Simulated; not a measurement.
# Tl3F3Mg3, PBE with spin-orbit coupling: a self-consistent calculation at fixed positions

Program: an electronic-structure code (development build), plane waves with its own PAW datasets. The cell is a known structure type with other elements put in, at an estimated volume. It was generated, and needn't be a real material.

## Input

Lengths are in Å, energies in eV and positions fractional. Keys for the starting density, mixing and convergence are left out.

```yaml
crystal:
  lattice:
    - [3.486055, 6.038023, 0.0]
    - [-3.486055, 6.038023, 0.0]
    - [0.0, 0.0, 4.272675]
  atoms:
    - { symbol: Tl, position: [0.3333, 0.3334, 0.5] }
    - { symbol: Tl, position: [0.6667, 0.6666, 0.5] }
    - { symbol: Tl, position: [0.0, 0.0, 0.0] }
    - { symbol: F, position: [0.57295, 0.42705, 0.0] }
    - { symbol: F, position: [0.42705, 0.0, 0.0] }
    - { symbol: F, position: [0.0, 0.57295, 0.0] }
    - { symbol: Mg, position: [0.2437, 0.7563, 0.5] }
    - { symbol: Mg, position: [0.7563, 0.0, 0.5] }
    - { symbol: Mg, position: [0.0, 0.2437, 0.5] }
kpoints:
  mp_grid: { grid: [3, 3, 4], shift: [0.0, 0.0, 0.5] }
magnetization:
  noncollinear: true
  spin_orbit: true
scf:
  occupations: { method: fermi_dirac, width: 0.0177 }
hamiltonian:
  pseudopotentials: { kind: paw_fr }
  xc: pbe
basis:
  ecutwfc: 420
```

## Result

- Free energy: -42633.7973 eV per cell, -4737.0886 eV per atom (its zero depends on the PAW datasets)
- Energy extrapolated to zero smearing: -42633.7948 eV per cell
- Valence electrons: 90
- k-points at the start of the run: 8
- Spin: spinor wavefunctions, with every site's spin moment under 0.01 μB

Electrons near each atom are the smooth valence density's integral over a sphere (radii in Å: Tl 1.40, F 0.96, Mg 1.40). The spheres may overlap, only waves up to 11 Å⁻¹ are summed, and the values aren't ionic charges.

| Atom | Electrons |
|---|---|
| Tl 1 | 11.29 |
| Tl 2 | 11.29 |
| Tl 3 | 11.53 |
| F 4 | 6.59 |
| F 5 | 6.59 |
| F 6 | 6.59 |
| Mg 7 | 9.05 |
| Mg 8 | 9.05 |
| Mg 9 | 9.05 |

Long-wave Fourier components of the smooth valence density, as its integral over the cell times exp(-iG·r), in electrons:

| h k l | d, Å | Re | Im |
|---|---|---|---|
| 0 1 0 | 6.038 | 4.32 | 0.00 |
| 1 0 0 | 6.038 | 4.33 | 0.00 |
| 1 1 0 | 6.038 | 4.33 | 0.00 |
| 0 0 1 | 4.273 | -14.5 | 0.00 |
| 0 1 1 | 3.488 | 3.03 | 0.00 |
| 0 1 -1 | 3.488 | 3.03 | 0.00 |
| 1 0 1 | 3.488 | 3.02 | 0.00 |
| 1 0 -1 | 3.488 | 3.02 | 0.00 |
| 1 1 1 | 3.488 | 3.02 | 0.00 |
| 1 1 -1 | 3.488 | 3.02 | 0.00 |
| 1 -1 0 | 3.486 | 10.1 | 4.38 |
| 1 2 0 | 3.486 | 10.1 | 4.38 |
| 2 1 0 | 3.486 | 10.1 | -4.38 |
| 0 2 0 | 3.019 | 5.46 | 0.00 |

This state isn't known to be the ground state.
